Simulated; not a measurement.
# K2As2Sn2, a composed functional: a self-consistent calculation at fixed positions

Program: an electronic-structure code (development build), plane waves with its own PAW datasets. The cell is a slab in vacuum. It was generated, and needn't be a real material.

## Input

Lengths are in Å, energies in eV and positions fractional. Keys for the starting density, mixing and convergence are left out.

```yaml
crystal:
  lattice:
    - [12.77793, 0.0, 0.0]
    - [0.057439, 4.021653, 0.0]
    - [0.0, 0.0, 12.86165]
  atoms:
    - { symbol: K, position: [0.007484, 0.21767, 0.050062] }
    - { symbol: K, position: [0.487909, 0.321783, 0.213271] }
    - { symbol: As, position: [0.67011, 0.293071, 0.043623] }
    - { symbol: As, position: [0.17238, 0.282835, 0.23879] }
    - { symbol: Sn, position: [0.272002, 0.77057, 0.146043] }
    - { symbol: Sn, position: [0.776898, 0.750929, 0.144075] }
kpoints:
  mp_grid: { grid: [2, 5, 1], shift: [0.5, 0.5, 0.0] }
magnetization:
  spin_polarized: false
scf:
  occupations: { method: gaussian, width: 0.1665 }
  lower_state_search: "off"
hamiltonian:
  pseudopotentials: { kind: paw }
  xc: { exchange: slater, correlation: lda }
basis:
  ecutwfc: 420
```

## Result

- Free energy: -24297.3350 eV per cell, -4049.5558 eV per atom (its zero depends on the PAW datasets)
- Energy extrapolated to zero smearing: -24297.3188 eV per cell
- Valence electrons: 76
- k-points at the start of the run: 5
- Spin: not polarised

Electrons near each atom are the smooth valence density's integral over a sphere (radii in Å: K 1.40, As 1.40, Sn 1.40). The spheres may overlap, only waves up to 11 Å⁻¹ are summed, and the values aren't ionic charges.

| Atom | Electrons |
|---|---|
| K 1 | 7.81 |
| K 2 | 7.82 |
| As 3 | 13.84 |
| As 4 | 13.90 |
| Sn 5 | 12.23 |
| Sn 6 | 12.16 |

Long-wave Fourier components of the smooth valence density, as the integral over the cell of the density times exp(-iG·r), in electrons:

| h k l | d, Å | Re | Im |
|---|---|---|---|
| 0 0 1 | 12.862 | 41.8 | -51.0 |
| 1 0 0 | 12.777 | 0.22 | -1.20 |
| 1 0 1 | 9.064 | -10.5 | 10.9 |
| 1 0 -1 | 9.064 | 9.83 | 10.8 |
| 0 0 2 | 6.431 | -8.62 | -40.7 |
| 2 0 0 | 6.388 | -23.4 | -14.9 |
| 1 0 2 | 5.744 | 4.47 | 23.2 |
| 1 0 -2 | 5.744 | -3.48 | 21.0 |
| 2 0 1 | 5.721 | -20.2 | 10.3 |
| 2 0 -1 | 5.721 | -5.17 | -25.4 |
| 2 0 2 | 4.532 | 5.14 | 15.6 |
| 2 0 -2 | 4.532 | 6.29 | -19.1 |
| 0 0 3 | 4.287 | -13.9 | -5.66 |
| 3 0 0 | 4.259 | -0.68 | -1.39 |

This state isn't known to be the ground state.
